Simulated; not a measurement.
# K2OsCl6, LDA with on-site exact exchange: a self-consistent calculation at fixed positions

Program: an electronic-structure code (development build), plane waves with its own PAW datasets. The cell matches entry 1011311 of the Crystallography Open Database, at 0.961 times its volume per atom.

## Input

Lengths are in Å, energies in eV and positions fractional. Keys for the starting density, mixing and convergence are left out.

```yaml
crystal:
  lattice:
    - [0.0, 4.80088782, 4.80088782]
    - [4.80088782, 0.0, 4.80088782]
    - [4.80088782, 4.80088782, 0.0]
  atoms:
    - { symbol: K, position: [0.25, 0.25, 0.25] }
    - { symbol: K, position: [0.75, 0.75, 0.75] }
    - { symbol: Os, position: [0.0, 0.0, 0.0] }
    - { symbol: Cl, position: [0.757, 0.243, 0.243] }
    - { symbol: Cl, position: [0.243, 0.757, 0.243] }
    - { symbol: Cl, position: [0.243, 0.757, 0.757] }
    - { symbol: Cl, position: [0.757, 0.243, 0.757] }
    - { symbol: Cl, position: [0.243, 0.243, 0.757] }
    - { symbol: Cl, position: [0.757, 0.757, 0.243] }
kpoints:
  mp_grid: { grid: [3, 3, 3], shift: [0.0, 0.0, 0.0] }
magnetization:
  spin_polarized: true
scf:
  occupations: { method: fermi_dirac }
hamiltonian:
  pseudopotentials: { kind: paw }
  xc: lda
  hubbard:
    projectors: all-electron-ortho-atomic
    sites: [{ species: Os, l: d, exx: { coeff: 0.17 } }]
basis:
  ecutwfc: 420
```

## Result

- Free energy: -20382.6585 eV per cell, -2264.7398 eV per atom (its zero depends on the PAW datasets)
- Energy extrapolated to zero smearing: -20382.6394 eV per cell
- Valence electrons: 76
- k-points at the start of the run: 14 (the crystal's symmetry wasn't imposed)
- Spin: collinear
- Total spin moment of the cell: about 2.0 μB

Electrons near each atom are the smooth valence density's integral over a sphere (radii in Å: K 1.40, Os 1.40, Cl 1.28). The spheres may overlap, only waves up to 11 Å⁻¹ are summed, and the values aren't ionic charges. The spin moments are the program's own, from other spheres that don't overlap.

| Atom | Electrons | Spin moment, μB |
|---|---|---|
| K 1 | 7.80 | 0.01 |
| K 2 | 7.80 | 0.01 |
| Os 3 | 14.89 | 1.15 |
| Cl 4 | 6.23 | 0.05 |
| Cl 5 | 6.23 | 0.05 |
| Cl 6 | 6.23 | 0.05 |
| Cl 7 | 6.23 | 0.05 |
| Cl 8 | 6.23 | 0.05 |
| Cl 9 | 6.23 | 0.05 |

Eigenvalues of the Hubbard occupation matrices (spin up; spin down):

- Os 3 5d: 0.49 0.49 0.98 0.99 0.99; 0.32 0.32 0.45 0.45 0.93

Long-wave Fourier components of the smooth valence density, as its integral over the cell times exp(-iG·r), in electrons:

| h k l | d, Å | Re | Im |
|---|---|---|---|
| 0 0 1 | 5.544 | 14.7 | 0.00 |
| 0 1 0 | 5.544 | 14.7 | 0.00 |
| 1 0 0 | 5.544 | 14.7 | 0.00 |
| 1 1 1 | 5.544 | 14.7 | 0.00 |
| 0 1 1 | 4.801 | 9.47 | 0.00 |
| 1 0 1 | 4.801 | 9.47 | 0.00 |
| 1 1 0 | 4.801 | 9.47 | 0.00 |
| 0 1 -1 | 3.395 | 12.9 | 0.00 |
| 1 0 -1 | 3.395 | 13.0 | 0.00 |
| 1 1 2 | 3.395 | 13.0 | 0.00 |
| 1 2 1 | 3.395 | 12.9 | 0.00 |
| 1 -1 0 | 3.395 | 12.9 | 0.00 |
| 2 1 1 | 3.395 | 13.0 | 0.00 |
| 0 1 2 | 2.895 | 8.38 | 0.00 |

This state isn't known to be the ground state.
